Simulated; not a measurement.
# YSi2Pt2, PBE: a self-consistent calculation at fixed positions

Program: an electronic-structure code (development build), plane waves with its own PAW datasets. The cell is a crystal's, with a point defect. It was generated, and needn't be a real material.

## Input

Lengths are in Å, energies in eV and positions fractional. Keys for the starting density, mixing and convergence are left out.

```yaml
crystal:
  lattice:
    - [-0.016971, 4.229219, 0.003415]
    - [4.152856, -0.016971, 0.008809]
    - [2.057553, 2.102097, -4.964762]
  atoms:
    - { symbol: "Y", position: [0.015339, 0.002389, 0.012607] }
    - { symbol: Si, position: [0.400277, 0.417917, 0.249768] }
    - { symbol: Pt, position: [0.624242, 0.622521, 0.716729] }
    - { symbol: Si, position: [0.754486, 0.241061, 0.530359] }
    - { symbol: Pt, position: [0.297228, 0.777608, 0.465692] }
kpoints:
  mp_grid: { grid: [5, 5, 4], shift: [0.0, 0.0, 0.5] }
magnetization:
  spin_polarized: false
scf:
  occupations: { method: gaussian, width: 0.1005 }
  lower_state_search: "off"
hamiltonian:
  pseudopotentials: { kind: paw }
  xc: pbe
basis:
  ecutwfc: 420
```

## Result

- Free energy: -30168.6372 eV per cell, -6033.7274 eV per atom (its zero depends on the PAW datasets)
- Energy extrapolated to zero smearing: -30168.6285 eV per cell
- Valence electrons: 55
- k-points at the start of the run: 50
- Spin: not polarised

Electrons near each atom are the smooth valence density's integral over a sphere (radii in Å: Y 1.40, Si 1.40, Pt 1.40). The spheres may overlap, only waves up to 11 Å⁻¹ are summed, and the values aren't ionic charges.

| Atom | Electrons |
|---|---|
| Y 1 | 8.82 |
| Si 2 | 3.83 |
| Pt 3 | 17.58 |
| Si 4 | 3.93 |
| Pt 5 | 17.53 |

Long-wave Fourier components of the smooth valence density, as its integral over the cell times exp(-iG·r), in electrons:

| h k l | d, Å | Re | Im |
|---|---|---|---|
| 0 0 1 | 4.971 | -12.0 | 8.63 |
| 1 0 0 | 3.894 | -8.01 | -3.20 |
| 1 0 1 | 3.889 | -0.96 | 0.57 |
| 0 1 0 | 3.838 | -2.00 | 19.2 |
| 0 1 1 | 3.826 | -0.39 | -21.4 |
| 1 -1 0 | 2.975 | 5.13 | 0.99 |
| 1 1 1 | 2.951 | 4.89 | 3.92 |
| 1 0 -1 | 2.611 | 17.3 | 12.1 |
| 1 0 2 | 2.606 | 15.1 | -12.7 |
| 0 1 -1 | 2.596 | 8.63 | -3.05 |
| 0 1 2 | 2.585 | 10.9 | 4.71 |
| 1 -1 1 | 2.555 | 12.1 | 8.40 |
| 1 -1 -1 | 2.551 | 11.3 | -11.3 |
| 1 1 0 | 2.542 | 13.3 | -13.1 |

This state isn't known to be the ground state.
